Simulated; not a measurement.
# Cd2Sb2Ca, a composed functional: a self-consistent calculation at fixed positions

Program: an electronic-structure code (development build), plane waves with its own PAW datasets. The cell is disordered. It was generated, and needn't be a real material.

## Input

Lengths are in Å, energies in eV and positions fractional. Keys for the starting density, mixing and convergence are left out.

```yaml
crystal:
  lattice:
    - [5.364552, 0.707752, -0.097943]
    - [0.453928, 6.075791, 0.980239]
    - [0.174232, 0.45134, 5.027611]
  atoms:
    - { symbol: Cd, position: [0.63686, 0.245131, 0.747459] }
    - { symbol: Cd, position: [0.192011, 0.026077, 0.640039] }
    - { symbol: Sb, position: [0.843491, 0.631511, 0.892188] }
    - { symbol: Sb, position: [0.752029, 0.946534, 0.324742] }
    - { symbol: Ca, position: [0.323903, 0.652158, 0.250703] }
kpoints:
  mp_grid: { grid: [4, 3, 4], shift: [0.5, 0.0, 0.5] }
magnetization:
  spin_polarized: false
scf:
  occupations: { method: gaussian, width: 0.1225 }
  lower_state_search: "off"
hamiltonian:
  pseudopotentials: { kind: paw }
  xc:
    exchange: { pbe: { weight: 1.0, kappa: 1.063, mu: 0.159 } }
    correlation: pbesol
basis:
  ecutwfc: 420
```

## Result

- Free energy: -31124.2550 eV per cell, -6224.8510 eV per atom (its zero depends on the PAW datasets)
- Energy extrapolated to zero smearing: -31124.2450 eV per cell
- Valence electrons: 80
- k-points at the start of the run: 24
- Spin: not polarised

Electrons near each atom are the smooth valence density's integral over a sphere (radii in Å: Cd 1.40, Sb 1.40, Ca 1.40). The spheres may overlap, only waves up to 11 Å⁻¹ are summed, and the values aren't ionic charges.

| Atom | Electrons |
|---|---|
| Cd 1 | 18.68 |
| Cd 2 | 18.67 |
| Sb 3 | 13.01 |
| Sb 4 | 13.05 |
| Ca 5 | 8.36 |

Long-wave Fourier components of the smooth valence density, as its integral over the cell times exp(-iG·r), in electrons:

| h k l | d, Å | Re | Im |
|---|---|---|---|
| 0 1 0 | 5.859 | 16.8 | -0.37 |
| 1 0 0 | 5.303 | -1.63 | 12.5 |
| 0 0 1 | 4.891 | -7.13 | 19.3 |
| 1 1 0 | 4.388 | 7.47 | 5.02 |
| 0 1 1 | 4.319 | 1.18 | 9.29 |
| 1 0 -1 | 3.636 | 3.53 | 10.2 |
| 1 -1 0 | 3.593 | -1.25 | -17.1 |
| 1 1 1 | 3.576 | 3.23 | 7.19 |
| 1 0 1 | 3.555 | -1.26 | 11.1 |
| 0 1 -1 | 3.366 | -38.0 | 3.34 |
| 1 -1 -1 | 3.159 | -40.4 | 1.01 |
| 1 1 -1 | 3.025 | -17.8 | -0.13 |
| 0 2 0 | 2.929 | 3.49 | -13.5 |
| 0 2 1 | 2.843 | -2.24 | -14.3 |

This state isn't known to be the ground state.
